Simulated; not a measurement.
# NaO2Cu, r2SCAN: a self-consistent calculation at fixed positions

Program: an electronic-structure code (development build), plane waves with its own PAW datasets. The cell is strained, with displaced atoms. It was generated, and needn't be a real material.

## Input

Lengths are in Å, energies in eV and positions fractional. Keys for the starting density, mixing and convergence are left out.

```yaml
crystal:
  lattice:
    - [-0.004105, 2.763589, -0.002374]
    - [3.177854, -1.38654, -0.000794]
    - [-0.052564, 1.386406, -5.267591]
  atoms:
    - { symbol: Na, position: [0.552284, 0.470284, 0.483796] }
    - { symbol: O, position: [0.347717, 0.870194, 0.201219] }
    - { symbol: O, position: [0.64512, 0.094365, 0.787117] }
    - { symbol: Cu, position: [0.995134, 0.071783, 0.035071] }
kpoints:
  mp_grid: { grid: [7, 6, 4], shift: [0.0, 0.0, 0.0] }
magnetization:
  spin_polarized: true
scf:
  occupations: { method: tetrahedron }
hamiltonian:
  pseudopotentials: { kind: paw }
  xc: r2scan
basis:
  ecutwfc: 500
```

## Result

- Free energy: -9255.5136 eV per cell, -2313.8784 eV per atom (its zero depends on the PAW datasets)
- Valence electrons: 40
- k-points at the start of the run: 86
- Spin: collinear, with every site's spin moment under 0.01 μB

Electrons near each atom are the smooth valence density's integral over a sphere (radii in Å: Na 1.40, O 0.95, Cu 1.40). The spheres may overlap, only waves up to 11 Å⁻¹ are summed, and the values aren't ionic charges.

| Atom | Electrons |
|---|---|
| Na 1 | 8.42 |
| O 2 | 5.79 |
| O 3 | 5.61 |
| Cu 4 | 19.99 |

Long-wave Fourier components of the smooth valence density, as the integral over the cell of the density times exp(-iG·r), in electrons:

| h k l | d, Å | Re | Im |
|---|---|---|---|
| 0 0 1 | 5.266 | 11.7 | -4.37 |
| 0 1 0 | 3.176 | 13.5 | -6.85 |
| 0 1 -1 | 2.730 | 16.2 | -2.78 |
| 0 1 1 | 2.709 | 23.6 | -5.71 |
| 0 0 2 | 2.633 | 11.3 | -5.00 |
| 1 -1 1 | 2.469 | 3.35 | 6.07 |
| 1 -1 0 | 2.463 | 9.37 | 3.70 |
| 1 0 0 | 2.462 | 2.71 | 2.22 |
| 1 0 1 | 2.460 | 11.6 | -4.24 |
| 1 -1 2 | 2.061 | 21.4 | -1.27 |
| 1 0 -1 | 2.055 | 20.1 | 0.53 |
| 1 0 2 | 2.051 | 5.86 | -3.89 |
| 1 -1 -1 | 2.051 | 4.17 | 10.6 |
| 0 1 -2 | 2.036 | 0.09 | -0.27 |

This state isn't known to be the ground state.
